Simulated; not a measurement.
# Sn4Al4Sr6, a composed functional: a self-consistent calculation at fixed positions

Program: an electronic-structure code (development build), plane waves with its own PAW datasets. The cell is a slab in vacuum. It was generated, and needn't be a real material.

## Input

Lengths are in Å, energies in eV and positions fractional. Keys for the starting density, mixing and convergence are left out.

```yaml
crystal:
  lattice:
    - [4.913206, 0.0, 0.0]
    - [0.098078, 4.451677, 0.0]
    - [0.0, 0.0, 34.67433036]
  atoms:
    - { symbol: Sn, position: [0.939533, 0.095258, 0.44276414] }
    - { symbol: Sn, position: [0.407439, 0.687534, 0.71116429] }
    - { symbol: Sn, position: [0.442937, 0.560581, 0.32336403] }
    - { symbol: Sn, position: [0.908056, 0.147022, 0.59460807] }
    - { symbol: Al, position: [0.927791, 0.61454, 0.48235869] }
    - { symbol: Al, position: [0.398087, 0.197276, 0.75486189] }
    - { symbol: Al, position: [0.466064, 0.06631, 0.28124778] }
    - { symbol: Al, position: [0.921994, 0.625718, 0.55238274] }
    - { symbol: Sr, position: [0.956127, 0.540624, 0.24513812] }
    - { symbol: Sr, position: [0.426904, 0.125415, 0.52022136] }
    - { symbol: Sr, position: [0.949595, 0.067806, 0.34548174] }
    - { symbol: Sr, position: [0.42066, 0.66149, 0.61834095] }
    - { symbol: Sr, position: [0.436688, 0.591821, 0.41947691] }
    - { symbol: Sr, position: [0.907021, 0.185098, 0.68888591] }
kpoints:
  mp_grid: { grid: [4, 4, 1], shift: [0.5, 0.0, 0.0] }
magnetization:
  spin_polarized: false
scf:
  occupations: { method: fermi_dirac }
  lower_state_search: "off"
hamiltonian:
  pseudopotentials: { kind: paw }
  xc: { exchange: r2scan, correlation: pbesol }
efield:
  axis: 3
  dipole_correction: true
basis:
  ecutwfc: 500
```

## Result

- Free energy: -47737.4314 eV per cell, -3409.8165 eV per atom (its zero depends on the PAW datasets)
- Energy extrapolated to zero smearing: -47737.3316 eV per cell
- Valence electrons: 128
- k-points at the start of the run: 8
- Spin: not polarised

Electrons near each atom are the smooth valence density's integral over a sphere (radii in Å: Sn 1.40, Al 1.40, Sr 1.40). The spheres may overlap, only waves up to 11 Å⁻¹ are summed, and the values aren't ionic charges.

| Atom | Electrons |
|---|---|
| Sn 1 | 12.48 |
| Sn 2 | 12.41 |
| Sn 3 | 12.45 |
| Sn 4 | 12.47 |
| Al 5 | 2.22 |
| Al 6 | 1.81 |
| Al 7 | 2.00 |
| Al 8 | 2.18 |
| Sr 9 | 7.95 |
| Sr 10 | 8.01 |
| Sr 11 | 8.04 |
| Sr 12 | 8.05 |
| Sr 13 | 8.04 |
| Sr 14 | 8.03 |

Long-wave Fourier components of the smooth valence density, as its integral over the cell times exp(-iG·r), in electrons:

| h k l | d, Å | Re | Im |
|---|---|---|---|
| 0 0 1 | 34.674 | -75.2 | -1.12 |
| 0 0 2 | 17.337 | -10.3 | -1.13 |
| 0 0 3 | 11.558 | 29.2 | -0.27 |
| 0 0 4 | 8.669 | 1.03 | 4.66 |
| 0 0 5 | 6.935 | -10.0 | -2.65 |
| 0 0 6 | 5.779 | -9.10 | 1.46 |
| 0 0 7 | 4.954 | 20.8 | -15.1 |
| 1 0 0 | 4.912 | 0.17 | -0.86 |
| 1 0 1 | 4.864 | -0.22 | -7.76 |
| 1 0 -1 | 4.864 | -4.88 | 4.05 |
| 1 0 2 | 4.726 | 10.5 | 2.66 |
| 1 0 -2 | 4.726 | 5.41 | 8.46 |
| 1 0 3 | 4.521 | -14.1 | 3.98 |
| 1 0 -3 | 4.521 | -2.78 | -10.6 |

This state isn't known to be the ground state.
